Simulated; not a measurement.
# OsF6K, PBE with spin-orbit coupling: a self-consistent calculation at fixed positions

Program: an electronic-structure code (development build), plane waves with its own PAW datasets. The cell is strained, with displaced atoms. It was generated, and needn't be a real material.

## Input

Lengths are in Å, energies in eV and positions fractional. Keys for the starting density, mixing and convergence are left out.

```yaml
crystal:
  lattice:
    - [5.16059, -0.064224, -0.030867]
    - [-0.708727, 5.052251, -0.008795]
    - [-0.666215, -0.725009, 4.990638]
  atoms:
    - { symbol: Os, position: [0.021264, 0.985217, 0.01501], spin: 2, spin_axis: [-0.13097, -0.14253, 0.98109] }
    - { symbol: F, position: [0.722596, 0.838054, 0.109962] }
    - { symbol: F, position: [0.110409, 0.691028, 0.803165] }
    - { symbol: F, position: [0.765522, 0.071925, 0.725014] }
    - { symbol: F, position: [0.237804, 0.193407, 0.825183] }
    - { symbol: F, position: [0.882598, 0.308966, 0.218665] }
    - { symbol: F, position: [0.195985, 0.891948, 0.264461] }
    - { symbol: K, position: [0.482032, 0.461685, 0.481502] }
kpoints:
  mp_grid: { grid: [4, 4, 4], shift: [0.5, 0.5, 0.0] }
magnetization:
  noncollinear: true
  spin_orbit: true
scf:
  occupations: { method: fermi_dirac }
hamiltonian:
  pseudopotentials: { kind: paw_fr }
  xc: pbe
basis:
  ecutwfc: 420
```

## Result

- Free energy: -17799.5802 eV per cell, -2224.9475 eV per atom (its zero depends on the PAW datasets)
- Energy extrapolated to zero smearing: -17799.5704 eV per cell
- Valence electrons: 67
- k-points at the start of the run: 64
- Spin: spinor wavefunctions
- Total spin moment of the cell: about (1.5, 0.6, 1.4) μB

Electrons near each atom are the smooth valence density's integral over a sphere (radii in Å: Os 1.40, F 0.96, K 1.40). The spheres may overlap, only waves up to 11 Å⁻¹ are summed, and the values aren't ionic charges. The spin moments are the program's own, under a smooth weight round each atom that overlaps its neighbours', so an atom can show some of a neighbour's spin and they needn't add up to the total.

| Atom | Electrons | Spin moment (x, y, z), μB |
|---|---|---|
| Os 1 | 16.64 | 0.89, 0.34, 0.83 |
| F 2 | 6.81 | 0.18, 0.07, 0.16 |
| F 3 | 6.72 | 0.15, 0.04, 0.12 |
| F 4 | 6.71 | 0.10, 0.04, 0.10 |
| F 5 | 6.74 | 0.14, 0.06, 0.15 |
| F 6 | 6.65 | 0.07, 0.02, 0.06 |
| F 7 | 6.99 | 0.27, 0.12, 0.27 |
| K 8 | 7.79 | 0.00, 0.00, 0.00 |

Long-wave Fourier components of the smooth valence density, as the integral over the cell of the density times exp(-iG·r), in electrons:

| h k l | d, Å | Re | Im |
|---|---|---|---|
| 1 0 0 | 5.038 | 17.3 | -1.77 |
| 0 1 0 | 4.987 | 17.3 | -0.02 |
| 0 0 1 | 4.985 | 15.1 | -0.47 |
| 1 -1 0 | 3.893 | 11.9 | -0.95 |
| 1 0 -1 | 3.859 | 13.0 | 0.86 |
| 0 1 -1 | 3.820 | 13.6 | 4.15 |
| 1 0 1 | 3.295 | 21.0 | -0.42 |
| 0 1 1 | 3.290 | 19.0 | 4.67 |
| 1 1 0 | 3.276 | 15.7 | 3.21 |
| 1 -1 -1 | 3.076 | 9.02 | -0.89 |
| 1 -1 1 | 3.060 | 5.26 | 0.85 |
| 1 1 -1 | 3.029 | 11.9 | 3.29 |
| 2 0 0 | 2.519 | -5.55 | -5.45 |
| 1 1 1 | 2.517 | -14.6 | -5.12 |

This state isn't known to be the ground state.
